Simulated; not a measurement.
# KErC2, PBE: a self-consistent calculation at fixed positions

Program: an electronic-structure code (development build), plane waves with its own PAW datasets. The cell is a known structure type with other elements put in, then strained and with its atoms displaced. It was generated, and needn't be a real material.

## Input

Lengths are in Å, energies in eV and positions fractional. Keys for the starting density, mixing and convergence are left out.

```yaml
crystal:
  lattice:
    - [1.755923, 3.01785, -0.007317]
    - [-1.833164, 3.062445, 0.049326]
    - [-1.910798, 1.079944, 6.481006]
  atoms:
    - { symbol: K, position: [0.004027, 0.073951, 0.024821] }
    - { symbol: Er, position: [0.592178, 0.998819, 0.481754] }
    - { symbol: C, position: [0.250316, 0.5204, 0.7038] }
    - { symbol: C, position: [0.777463, 0.557485, 0.301973] }
kpoints:
  mp_grid: { grid: [6, 6, 3], shift: [0.0, 0.0, 0.0] }
magnetization:
  spin_polarized: false
scf:
  occupations: { method: fermi_dirac }
  lower_state_search: "off"
hamiltonian:
  pseudopotentials: { kind: paw }
  xc: pbe
basis:
  ecutwfc: 420
```

## Result

- Free energy: -14120.1142 eV per cell, -3530.0286 eV per atom (its zero depends on the PAW datasets)
- Energy extrapolated to zero smearing: -14119.9174 eV per cell
- Valence electrons: 39
- k-points at the start of the run: 56
- Spin: not polarised

Electrons near each atom are the smooth valence density's integral over a sphere (radii in Å: K 1.40, Er 1.40, C 1.06). The spheres may overlap, only waves up to 11 Å⁻¹ are summed, and the values aren't ionic charges.

| Atom | Electrons |
|---|---|
| K 1 | 7.98 |
| Er 2 | 20.31 |
| C 3 | 3.34 |
| C 4 | 3.53 |

Long-wave Fourier components of the smooth valence density, as its integral over the cell times exp(-iG·r), in electrons:

| h k l | d, Å | Re | Im |
|---|---|---|---|
| 0 0 1 | 6.443 | -14.2 | -3.42 |
| 0 0 2 | 3.221 | 15.7 | 2.03 |
| 0 1 1 | 3.100 | -8.39 | -5.35 |
| 1 0 0 | 3.009 | -6.61 | 7.88 |
| 1 1 0 | 2.996 | -8.61 | 5.70 |
| 0 1 0 | 2.942 | 14.4 | -0.99 |
| 1 0 -1 | 2.931 | 11.4 | -8.24 |
| 1 1 1 | 2.910 | 13.0 | -7.87 |
| 0 1 2 | 2.665 | 19.0 | -0.92 |
| 1 0 1 | 2.560 | 19.2 | -6.90 |
| 1 1 -1 | 2.558 | 17.6 | -10.8 |
| 1 0 -2 | 2.421 | -2.94 | 9.92 |
| 1 1 2 | 2.405 | -6.46 | 0.41 |
| 0 1 -1 | 2.390 | -7.77 | -0.10 |

This state isn't known to be the ground state.
